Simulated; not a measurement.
# Pd3LuB, r2SCAN: a self-consistent calculation at fixed positions

Program: an electronic-structure code (development build), plane waves with its own PAW datasets. The cell is strained, with displaced atoms. It was generated, and needn't be a real material.

## Input

Lengths are in Å, energies in eV and positions fractional. Keys for the starting density, mixing and convergence are left out.

```yaml
crystal:
  lattice:
    - [4.156538, -0.019398, -0.009333]
    - [-0.019398, 4.172117, 0.033872]
    - [-0.009333, 0.033872, 4.153861]
  atoms:
    - { symbol: Pd, position: [0.024262, 0.554883, 0.507283] }
    - { symbol: Pd, position: [0.512901, 0.04454, 0.545745] }
    - { symbol: Pd, position: [0.505941, 0.460561, 0.003754] }
    - { symbol: Lu, position: [0.963155, 0.027823, 0.996618] }
    - { symbol: B, position: [0.482841, 0.561418, 0.507603] }
kpoints:
  mp_grid: { grid: [4, 4, 4], shift: [0.5, 0.5, 0.5] }
magnetization:
  spin_polarized: false
scf:
  occupations: { method: gaussian, width: 0.0436 }
  lower_state_search: "off"
hamiltonian:
  pseudopotentials: { kind: paw }
  xc: r2scan
basis:
  ecutwfc: 500
```

## Result

- Free energy: -35859.9045 eV per cell, -7171.9809 eV per atom (its zero depends on the PAW datasets)
- Energy extrapolated to zero smearing: -35859.9044 eV per cell
- Valence electrons: 82
- k-points at the start of the run: 32
- Spin: not polarised

Electrons near each atom are the smooth valence density's integral over a sphere (radii in Å: Pd 1.40, Lu 1.40, B 1.15). The spheres may overlap, only waves up to 11 Å⁻¹ are summed, and the values aren't ionic charges.

| Atom | Electrons |
|---|---|
| Pd 1 | 17.72 |
| Pd 2 | 17.76 |
| Pd 3 | 17.73 |
| Lu 4 | 22.97 |
| B 5 | 3.44 |

Long-wave Fourier components of the smooth valence density, as its integral over the cell times exp(-iG·r), in electrons:

| h k l | d, Å | Re | Im |
|---|---|---|---|
| 0 1 0 | 4.172 | 4.41 | -5.36 |
| 1 0 0 | 4.156 | 3.20 | 3.92 |
| 0 0 1 | 4.153 | 4.43 | 4.88 |
| 0 1 1 | 2.967 | 7.69 | -3.97 |
| 1 -1 0 | 2.958 | 5.19 | -0.34 |
| 1 0 -1 | 2.944 | 6.20 | 7.53 |
| 1 0 1 | 2.932 | 5.67 | 3.18 |
| 1 1 0 | 2.931 | 8.58 | 12.6 |
| 0 1 -1 | 2.920 | 6.24 | -10.3 |
| 1 -1 -1 | 2.426 | 39.9 | 9.30 |
| 1 1 1 | 2.404 | 38.7 | -7.39 |
| 1 -1 1 | 2.393 | 40.1 | 3.37 |
| 1 1 -1 | 2.385 | 40.6 | -1.90 |
| 0 2 0 | 2.086 | 32.3 | -10.3 |

This state isn't known to be the ground state.
